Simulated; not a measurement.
# Ca3SnO, r2SCAN with spin-orbit coupling: a self-consistent calculation at fixed positions

Program: an electronic-structure code (development build), plane waves with its own PAW datasets. The cell is strained, with displaced atoms. It was generated, and needn't be a real material.

## Input

Lengths are in Å, energies in eV and positions fractional. Keys for the starting density, mixing and convergence are left out.

```yaml
crystal:
  lattice:
    - [4.693656, -0.004746, 0.002796]
    - [-0.004746, 4.691746, -0.004475]
    - [0.002796, -0.004475, 4.685123]
  atoms:
    - { symbol: Ca, position: [0.019245, 0.498507, 0.50216] }
    - { symbol: Ca, position: [0.507169, 0.986532, 0.467142] }
    - { symbol: Ca, position: [0.466501, 0.458633, 0.992912] }
    - { symbol: Sn, position: [0.968194, 0.041992, 0.968083] }
    - { symbol: O, position: [0.491672, 0.517389, 0.497338] }
kpoints:
  mp_grid: { grid: [4, 4, 4], shift: [0.0, 0.0, 0.0] }
magnetization:
  noncollinear: true
  spin_orbit: true
scf:
  occupations: { method: gaussian, width: 0.0121 }
hamiltonian:
  pseudopotentials: { kind: paw_fr }
  xc: r2scan
basis:
  ecutwfc: 500
```

## Result

- Free energy: -12066.0305 eV per cell, -2413.2061 eV per atom (its zero depends on the PAW datasets)
- Energy extrapolated to zero smearing: -12066.0305 eV per cell
- Valence electrons: 50
- k-points at the start of the run: 36
- Spin: spinor wavefunctions, with every site's spin moment under 0.01 μB

Electrons near each atom are the smooth valence density's integral over a sphere (radii in Å: Ca 1.40, Sn 1.40, O 0.95). The spheres may overlap, only waves up to 11 Å⁻¹ are summed, and the values aren't ionic charges.

| Atom | Electrons |
|---|---|
| Ca 1 | 8.62 |
| Ca 2 | 8.61 |
| Ca 3 | 8.61 |
| Sn 4 | 12.49 |
| O 5 | 5.74 |

Long-wave Fourier components of the smooth valence density, as the integral over the cell of the density times exp(-iG·r), in electrons:

| h k l | d, Å | Re | Im |
|---|---|---|---|
| 1 0 0 | 4.694 | -1.89 | -0.21 |
| 0 1 0 | 4.692 | -1.92 | -3.69 |
| 0 0 1 | 4.685 | -1.86 | 1.04 |
| 1 -1 0 | 3.322 | 6.80 | 6.10 |
| 0 1 -1 | 3.318 | 6.91 | -5.06 |
| 1 0 1 | 3.318 | 7.17 | 4.09 |
| 1 1 0 | 3.315 | 7.06 | 2.30 |
| 1 0 -1 | 3.314 | 7.63 | -1.67 |
| 0 1 1 | 3.312 | 8.21 | -4.61 |
| 1 -1 1 | 2.712 | 16.9 | 3.43 |
| 1 -1 -1 | 2.707 | 17.9 | -1.47 |
| 1 1 -1 | 2.707 | 17.7 | -0.86 |
| 1 1 1 | 2.705 | 17.5 | 4.30 |
| 2 0 0 | 2.347 | 22.3 | 3.19 |

This state isn't known to be the ground state.
